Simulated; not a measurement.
# Re2Bi2Sr, HSE06: a self-consistent calculation at fixed positions

Program: an electronic-structure code (development build), plane waves with its own PAW datasets. The cell is a known structure type with other elements put in, then strained and with its atoms displaced. It was generated, and needn't be a real material.

## Input

Lengths are in Å, energies in eV and positions fractional. Keys for the starting density, mixing and convergence are left out.

```yaml
crystal:
  lattice:
    - [0.005843, 4.757793, -0.000181]
    - [4.846164, 0.005843, -0.068614]
    - [2.504624, 2.382026, -5.463188]
  atoms:
    - { symbol: Re, position: [0.370437, 0.381348, 0.223913] }
    - { symbol: Re, position: [0.588632, 0.638253, 0.759519] }
    - { symbol: Bi, position: [0.716662, 0.229543, 0.512357] }
    - { symbol: Bi, position: [0.256732, 0.75362, 0.501674] }
    - { symbol: Sr, position: [0.008435, 0.999179, 0.01652] }
kpoints:
  mp_grid: { grid: [3, 3, 2], shift: [0, 0, 0] }
magnetization:
  spin_polarized: false
scf:
  occupations: { method: fermi_dirac }
hamiltonian:
  pseudopotentials: { kind: paw }
  xc: hse06
basis:
  ecutwfc: 420
```

## Result

The hybrid ran on the mesh above. Its free energy and density were then corrected to a 4×4×4 mesh, by adding the change that a PBE run showed between the two meshes.

- Free energy: -50082.4316 eV per cell, -10016.4863 eV per atom (its zero depends on the PAW datasets)
- Valence electrons: 70
- k-points at the start of the run: 10
- Spin: not polarised

Electrons near each atom are the smooth valence density's integral over a sphere (radii in Å: Re 1.40, Bi 1.40, Sr 1.40). The spheres may overlap, only waves up to 11 Å⁻¹ are summed, and the values aren't ionic charges.

| Atom | Electrons |
|---|---|
| Re 1 | 13.59 |
| Re 2 | 13.73 |
| Bi 3 | 13.09 |
| Bi 4 | 13.09 |
| Sr 5 | 8.01 |

Long-wave Fourier components of the smooth valence density, as its integral over the cell times exp(-iG·r), in electrons:

| h k l | d, Å | Re | Im |
|---|---|---|---|
| 0 0 1 | 5.427 | -13.7 | 0.41 |
| 0 1 1 | 4.472 | -12.3 | -0.50 |
| 0 1 0 | 4.378 | -7.30 | 1.09 |
| 1 0 1 | 4.358 | -7.30 | -3.85 |
| 1 0 0 | 4.357 | -13.3 | -2.80 |
| 1 1 1 | 3.399 | 5.96 | -0.22 |
| 1 -1 0 | 3.390 | 5.38 | 2.64 |
| 0 1 2 | 2.939 | 12.8 | -0.58 |
| 1 1 2 | 2.907 | 21.7 | 0.04 |
| 1 -1 -1 | 2.902 | 23.2 | 1.84 |
| 1 0 2 | 2.880 | 12.8 | 1.13 |
| 1 0 -1 | 2.880 | 15.3 | 1.22 |
| 0 1 -1 | 2.860 | 12.7 | -0.83 |
| 1 1 0 | 2.855 | 20.0 | 1.86 |

This state isn't known to be the ground state.
